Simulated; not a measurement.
# IrF6Pt, PBE with spin-orbit coupling: a self-consistent calculation at fixed positions

Program: an electronic-structure code (development build), plane waves with its own PAW datasets. The cell is a known structure type with other elements put in, then strained and with its atoms displaced. It was generated, and needn't be a real material.

## Input

Lengths are in Å, energies in eV and positions fractional. Keys for the starting density, mixing and convergence are left out.

```yaml
crystal:
  lattice:
    - [5.059596, -0.089691, 0.060783]
    - [-2.607473, 4.411608, -0.074425]
    - [-2.499469, 1.453403, 4.579898]
  atoms:
    - { symbol: Ir, position: [0.469838, 0.507341, 0.473015], spin: 1, spin_axis: [-0.46148, 0.26834, 0.84559] }
    - { symbol: F, position: [0.252779, 0.110515, 0.759469] }
    - { symbol: F, position: [0.886441, 0.363438, 0.77621] }
    - { symbol: F, position: [0.619085, 0.755549, 0.759533] }
    - { symbol: F, position: [0.739239, 0.874401, 0.26071] }
    - { symbol: F, position: [0.123718, 0.620543, 0.243998] }
    - { symbol: F, position: [0.398293, 0.252173, 0.271387] }
    - { symbol: Pt, position: [0.981763, 0.008162, 0.00485] }
kpoints:
  mp_grid: { grid: [4, 4, 4], shift: [0.5, 0.5, 0.5] }
magnetization:
  noncollinear: true
  spin_orbit: true
scf:
  occupations: { method: fermi_dirac }
hamiltonian:
  pseudopotentials: { kind: paw_fr }
  xc: pbe
basis:
  ecutwfc: 420
```

## Result

- Free energy: -29365.8785 eV per cell, -3670.7348 eV per atom (its zero depends on the PAW datasets)
- Energy extrapolated to zero smearing: -29365.8090 eV per cell
- Valence electrons: 77
- k-points at the start of the run: 64
- Spin: spinor wavefunctions
- Total spin moment of the cell: about (-0.2, 0.6, 0.0) μB

Electrons near each atom are the smooth valence density's integral over a sphere (radii in Å: Ir 1.40, F 0.96, Pt 1.40). The spheres may overlap, only waves up to 11 Å⁻¹ are summed, and the values aren't ionic charges. The spin moments are the program's own, under a smooth weight round each atom that overlaps its neighbours', so an atom can show some of a neighbour's spin and they needn't add up to the total.

| Atom | Electrons | Spin moment (x, y, z), μB |
|---|---|---|
| Ir 1 | 16.62 | -0.07, 0.09, 0.00 |
| F 2 | 6.72 | -0.01, 0.05, 0.00 |
| F 3 | 6.78 | -0.01, 0.05, 0.00 |
| F 4 | 6.77 | -0.01, 0.04, 0.00 |
| F 5 | 6.85 | -0.02, 0.05, 0.00 |
| F 6 | 6.81 | -0.02, 0.04, 0.00 |
| F 7 | 6.79 | -0.02, 0.05, 0.00 |
| Pt 8 | 17.53 | -0.05, 0.28, 0.00 |

Long-wave Fourier components of the smooth valence density, as its integral over the cell times exp(-iG·r), in electrons:

| h k l | d, Å | Re | Im |
|---|---|---|---|
| 0 0 1 | 4.623 | 1.90 | -2.58 |
| 1 -1 -1 | 4.194 | 0.01 | 2.00 |
| 0 1 0 | 4.186 | 1.61 | -0.12 |
| 1 0 0 | 4.128 | 0.17 | -0.60 |
| 1 -1 0 | 3.795 | 27.2 | 5.39 |
| 0 1 1 | 3.661 | 27.6 | 1.60 |
| 1 0 -1 | 3.643 | 28.6 | 1.60 |
| 0 1 -1 | 2.741 | 13.8 | -3.09 |
| 1 0 1 | 2.716 | 15.9 | 5.06 |
| 1 -1 -2 | 2.694 | 14.9 | -0.13 |
| 1 -2 -1 | 2.561 | 2.65 | 3.08 |
| 2 -1 -1 | 2.528 | 2.21 | 4.78 |
| 1 1 0 | 2.484 | 3.58 | 1.70 |
| 1 -1 1 | 2.386 | -0.49 | -1.35 |

This state isn't known to be the ground state.
